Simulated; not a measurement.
# Si2Se2Hf2, a composed functional: a self-consistent calculation at fixed positions

Program: an electronic-structure code (development build), plane waves with its own PAW datasets. The cell is a known structure type with other elements put in, then strained and with its atoms displaced. It was generated, and needn't be a real material.

## Input

Lengths are in Å, energies in eV and positions fractional. Keys for the starting density, mixing and convergence are left out.

```yaml
crystal:
  lattice:
    - [3.677699, 0.013256, 0.005717]
    - [0.013256, 3.718838, 0.007432]
    - [0.012993, 0.016892, 8.384063]
  atoms:
    - { symbol: Si, position: [0.991517, 0.053401, 0.015587] }
    - { symbol: Si, position: [0.469731, 0.513228, 6.4e-05] }
    - { symbol: Se, position: [0.945656, 0.428894, 0.601583] }
    - { symbol: Se, position: [0.516537, 0.046136, 0.402949] }
    - { symbol: Hf, position: [0.006051, 0.501187, 0.245313] }
    - { symbol: Hf, position: [0.471635, 0.012862, 0.741507] }
kpoints:
  mp_grid: { grid: [5, 5, 2], shift: [0.0, 0.5, 0.5] }
magnetization:
  spin_polarized: false
scf:
  occupations: { method: fermi_dirac }
  lower_state_search: "off"
hamiltonian:
  pseudopotentials: { kind: paw }
  xc:
    exchange: { pbe: { weight: 1.0, kappa: 0.499, mu: 0.151 } }
    correlation: lda
basis:
  ecutwfc: 420
```

## Result

- Free energy: -43614.7479 eV per cell, -7269.1246 eV per atom (its zero depends on the PAW datasets)
- Energy extrapolated to zero smearing: -43614.7333 eV per cell
- Valence electrons: 92
- k-points at the start of the run: 25
- Spin: not polarised

Electrons near each atom are the smooth valence density's integral over a sphere (radii in Å: Si 1.40, Se 1.40, Hf 1.40). The spheres may overlap, only waves up to 11 Å⁻¹ are summed, and the values aren't ionic charges.

| Atom | Electrons |
|---|---|
| Si 1 | 3.57 |
| Si 2 | 3.54 |
| Se 3 | 15.24 |
| Se 4 | 15.19 |
| Hf 5 | 23.99 |
| Hf 6 | 23.94 |

Long-wave Fourier components of the smooth valence density, as its integral over the cell times exp(-iG·r), in electrons:

| h k l | d, Å | Re | Im |
|---|---|---|---|
| 0 0 1 | 8.384 | -18.2 | -0.02 |
| 0 0 2 | 4.192 | -28.8 | -4.08 |
| 0 1 0 | 3.719 | 0.50 | -10.8 |
| 1 0 0 | 3.678 | -0.29 | 0.90 |
| 0 1 1 | 3.404 | 0.34 | 31.0 |
| 0 1 -1 | 3.394 | -5.09 | -17.9 |
| 1 0 1 | 3.372 | 3.20 | -28.1 |
| 1 0 -1 | 3.364 | 1.31 | 19.6 |
| 0 0 3 | 2.795 | 8.89 | -0.41 |
| 0 1 2 | 2.787 | -1.00 | 16.2 |
| 0 1 -2 | 2.776 | 2.52 | -18.7 |
| 1 0 2 | 2.769 | 0.94 | -13.8 |
| 1 0 -2 | 2.760 | -3.00 | 23.2 |
| 1 1 0 | 2.624 | -46.2 | -4.19 |

This state isn't known to be the ground state.
